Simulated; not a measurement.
# ZnI2, PBE with spin-orbit coupling: a self-consistent calculation at fixed positions

Program: an electronic-structure code (development build), plane waves with its own PAW datasets. The cell is strained, with displaced atoms. It was generated, and needn't be a real material.

## Input

Lengths are in Å, energies in eV and positions fractional. Keys for the starting density, mixing and convergence are left out.

```yaml
crystal:
  lattice:
    - [4.25441, 0.185248, 0.107264]
    - [-1.966775, 3.502235, -0.099441]
    - [-1.892851, 1.016466, 7.091365]
  atoms:
    - { symbol: Zn, position: [0.998261, 0.968851, 0.999735] }
    - { symbol: I, position: [0.276964, 0.727626, 0.763433] }
    - { symbol: I, position: [0.742639, 0.259491, 0.257458] }
kpoints:
  mp_grid: { grid: [5, 5, 3], shift: [0.0, 0.0, 0.5] }
magnetization:
  noncollinear: true
  spin_orbit: true
scf:
  occupations: { method: fermi_dirac }
hamiltonian:
  pseudopotentials: { kind: paw_fr }
  xc: pbe
basis:
  ecutwfc: 420
```

## Result

- Free energy: -18352.2317 eV per cell, -6117.4106 eV per atom (its zero depends on the PAW datasets)
- Energy extrapolated to zero smearing: -18352.2314 eV per cell
- Valence electrons: 46
- k-points at the start of the run: 38
- Spin: spinor wavefunctions, with every site's spin moment under 0.01 μB

Electrons near each atom are the smooth valence density's integral over a sphere (radii in Å: Zn 1.40, I 1.40). The spheres may overlap, only waves up to 11 Å⁻¹ are summed, and the values aren't ionic charges.

| Atom | Electrons |
|---|---|
| Zn 1 | 10.80 |
| I 2 | 15.04 |
| I 3 | 15.04 |

Long-wave Fourier components of the smooth valence density, as the integral over the cell of the density times exp(-iG·r), in electrons:

| h k l | d, Å | Re | Im |
|---|---|---|---|
| 0 0 1 | 7.151 | 11.6 | -0.05 |
| 1 0 0 | 3.761 | 6.71 | 0.26 |
| 0 0 2 | 3.576 | -13.8 | 3.06 |
| 0 1 0 | 3.551 | 6.57 | 1.66 |
| 1 0 -1 | 3.546 | -13.9 | -0.01 |
| 1 -1 -1 | 3.436 | 13.0 | -1.81 |
| 1 -1 0 | 3.397 | -13.0 | 0.58 |
| 0 1 1 | 3.370 | -13.4 | 2.31 |
| 1 0 1 | 3.147 | 29.2 | -2.52 |
| 0 1 -1 | 3.020 | 28.3 | 3.75 |
| 1 -1 -2 | 2.865 | 27.1 | -0.99 |
| 1 0 -2 | 2.801 | 9.28 | 0.15 |
| 1 -1 1 | 2.798 | 3.66 | -0.75 |
| 0 1 2 | 2.713 | 8.82 | 1.47 |

This state isn't known to be the ground state.
